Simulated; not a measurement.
# In2W2O8, a composed functional: a self-consistent calculation at fixed positions

Program: an electronic-structure code (development build), plane waves with its own PAW datasets. The cell is a known structure type with other elements put in, at an estimated volume. It was generated, and needn't be a real material.

## Input

Lengths are in Å, energies in eV and positions fractional. Keys for the starting density, mixing and convergence are left out.

```yaml
crystal:
  lattice:
    - [4.790545, 3.013569, 0.0]
    - [4.790545, -3.013569, 0.0]
    - [0.191696, 0.0, -4.793577]
  atoms:
    - { symbol: In, position: [0.259, 0.259, 0.5142] }
    - { symbol: In, position: [0.741, 0.741, 0.4858] }
    - { symbol: W, position: [0.7716, 0.2284, 0.0] }
    - { symbol: W, position: [0.2284, 0.7716, 0.0] }
    - { symbol: O, position: [0.3953, 0.9055, 0.6988] }
    - { symbol: O, position: [0.0945, 0.6047, 0.3012] }
    - { symbol: O, position: [0.6047, 0.0945, 0.3012] }
    - { symbol: O, position: [0.9055, 0.3953, 0.6988] }
    - { symbol: O, position: [0.1141, 0.1141, 0.2209] }
    - { symbol: O, position: [0.8859, 0.8859, 0.7791] }
    - { symbol: O, position: [0.4023, 0.4023, 0.8025] }
    - { symbol: O, position: [0.5977, 0.5977, 0.1975] }
kpoints:
  mp_grid: { grid: [4, 4, 4], shift: [0.0, 0.0, 0.5] }
magnetization:
  spin_polarized: false
scf:
  occupations: { method: fermi_dirac, width: 0.1055 }
  lower_state_search: "off"
hamiltonian:
  pseudopotentials: { kind: paw }
  xc: { exchange: { rpw86: 0.83, rpbe: 0.17 }, correlation: lyp }
basis:
  ecutwfc: 420
```

## Result

- Free energy: -36727.4308 eV per cell, -3060.6192 eV per atom (its zero depends on the PAW datasets)
- Energy extrapolated to zero smearing: -36727.4251 eV per cell
- Valence electrons: 102
- k-points at the start of the run: 20
- Spin: not polarised

Electrons near each atom are the smooth valence density's integral over a sphere (radii in Å: In 1.40, W 1.40, O 0.95). The spheres may overlap, only waves up to 11 Å⁻¹ are summed, and the values aren't ionic charges.

| Atom | Electrons |
|---|---|
| In 1 | 12.38 |
| In 2 | 12.38 |
| W 3 | 12.54 |
| W 4 | 12.54 |
| O 5 | 5.84 |
| O 6 | 5.84 |
| O 7 | 5.84 |
| O 8 | 5.84 |
| O 9 | 5.76 |
| O 10 | 5.76 |
| O 11 | 5.77 |
| O 12 | 5.77 |

Long-wave Fourier components of the smooth valence density, as its integral over the cell times exp(-iG·r), in electrons:

| h k l | d, Å | Re | Im |
|---|---|---|---|
| 0 1 0 | 5.101 | 1.42 | 0.00 |
| 1 0 0 | 5.101 | 1.42 | 0.00 |
| 0 0 1 | 4.794 | -0.80 | 0.00 |
| 1 1 0 | 4.787 | -1.06 | 0.00 |
| 0 1 1 | 3.531 | 2.91 | 0.00 |
| 1 0 1 | 3.531 | 2.91 | 0.00 |
| 1 1 1 | 3.457 | 35.3 | 0.00 |
| 0 1 -1 | 3.457 | 0.84 | 0.00 |
| 1 0 -1 | 3.457 | 0.84 | 0.00 |
| 1 1 -1 | 3.321 | 35.7 | 0.00 |
| 1 -1 0 | 3.014 | 1.36 | 0.00 |
| 1 2 0 | 2.820 | 1.36 | 0.00 |
| 2 1 0 | 2.820 | 1.36 | 0.00 |
| 1 -1 1 | 2.551 | -15.1 | 0.00 |

This state isn't known to be the ground state.
